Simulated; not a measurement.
# Er2P2O8, a composed functional: a self-consistent calculation at fixed positions

Program: an electronic-structure code (development build), plane waves with its own PAW datasets. The cell is disordered. It was generated, and needn't be a real material.

## Input

Lengths are in Å, energies in eV and positions fractional. Keys for the starting density, mixing and convergence are left out.

```yaml
crystal:
  lattice:
    - [5.757511, -0.713059, 0.169725]
    - [-0.412279, 5.146598, -0.324554]
    - [-0.843726, -0.894702, 5.38332]
  atoms:
    - { symbol: Er, position: [0.658387, 0.790039, 0.996458] }
    - { symbol: Er, position: [0.585154, 0.175477, 0.562571] }
    - { symbol: P, position: [0.446422, 0.261167, 0.06591] }
    - { symbol: P, position: [0.194772, 0.585999, 0.146949] }
    - { symbol: O, position: [0.779019, 0.698189, 0.529211] }
    - { symbol: O, position: [0.25116, 0.58229, 0.68055] }
    - { symbol: O, position: [0.194711, 0.294961, 0.362787] }
    - { symbol: O, position: [0.097892, 0.066588, 0.050582] }
    - { symbol: O, position: [0.455254, 0.63278, 0.457671] }
    - { symbol: O, position: [0.849329, 0.478989, 0.252623] }
    - { symbol: O, position: [0.975557, 0.536243, 0.806762] }
    - { symbol: O, position: [0.162844, 0.81723, 0.500989] }
kpoints:
  mp_grid: { grid: [3, 4, 4], shift: [0.0, 0.5, 0.5] }
magnetization:
  spin_polarized: false
scf:
  occupations: { method: fermi_dirac, width: 0.0251 }
hamiltonian:
  pseudopotentials: { kind: paw }
  xc: { exchange: r2scan, correlation: pbesol }
basis:
  ecutwfc: 500
```

## Result

- Free energy: -30275.1508 eV per cell, -2522.9292 eV per atom (its zero depends on the PAW datasets)
- Energy extrapolated to zero smearing: -30275.0908 eV per cell
- Valence electrons: 102
- k-points at the start of the run: 24
- Spin: not polarised

Electrons near each atom are the smooth valence density's integral over a sphere (radii in Å: Er 1.40, P 1.39, O 0.95). The spheres may overlap, only waves up to 11 Å⁻¹ are summed, and the values aren't ionic charges.

| Atom | Electrons |
|---|---|
| Er 1 | 19.83 |
| Er 2 | 19.78 |
| P 3 | 4.50 |
| P 4 | 4.41 |
| O 5 | 5.36 |
| O 6 | 5.35 |
| O 7 | 5.42 |
| O 8 | 5.46 |
| O 9 | 5.53 |
| O 10 | 5.45 |
| O 11 | 5.48 |
| O 12 | 5.40 |

Long-wave Fourier components of the smooth valence density, as its integral over the cell times exp(-iG·r), in electrons:

| h k l | d, Å | Re | Im |
|---|---|---|---|
| 1 0 0 | 5.617 | -15.2 | 11.6 |
| 0 0 1 | 5.336 | -8.03 | 1.78 |
| 0 1 0 | 4.921 | -5.05 | 9.36 |
| 1 -1 0 | 4.216 | -1.71 | 0.91 |
| 1 0 -1 | 4.201 | 11.9 | 12.2 |
| 0 1 -1 | 4.140 | 6.66 | 14.9 |
| 1 0 1 | 3.604 | 4.34 | 2.71 |
| 1 -1 1 | 3.461 | 21.7 | 4.56 |
| 1 1 0 | 3.338 | -16.5 | 7.55 |
| 0 1 1 | 3.253 | 1.16 | 16.1 |
| 1 1 -1 | 3.217 | -3.20 | -19.1 |
| 1 -1 -1 | 3.173 | 18.7 | 25.3 |
| 2 0 0 | 2.808 | -3.83 | -25.9 |
| 2 -1 0 | 2.725 | 4.68 | -5.21 |

This state isn't known to be the ground state.
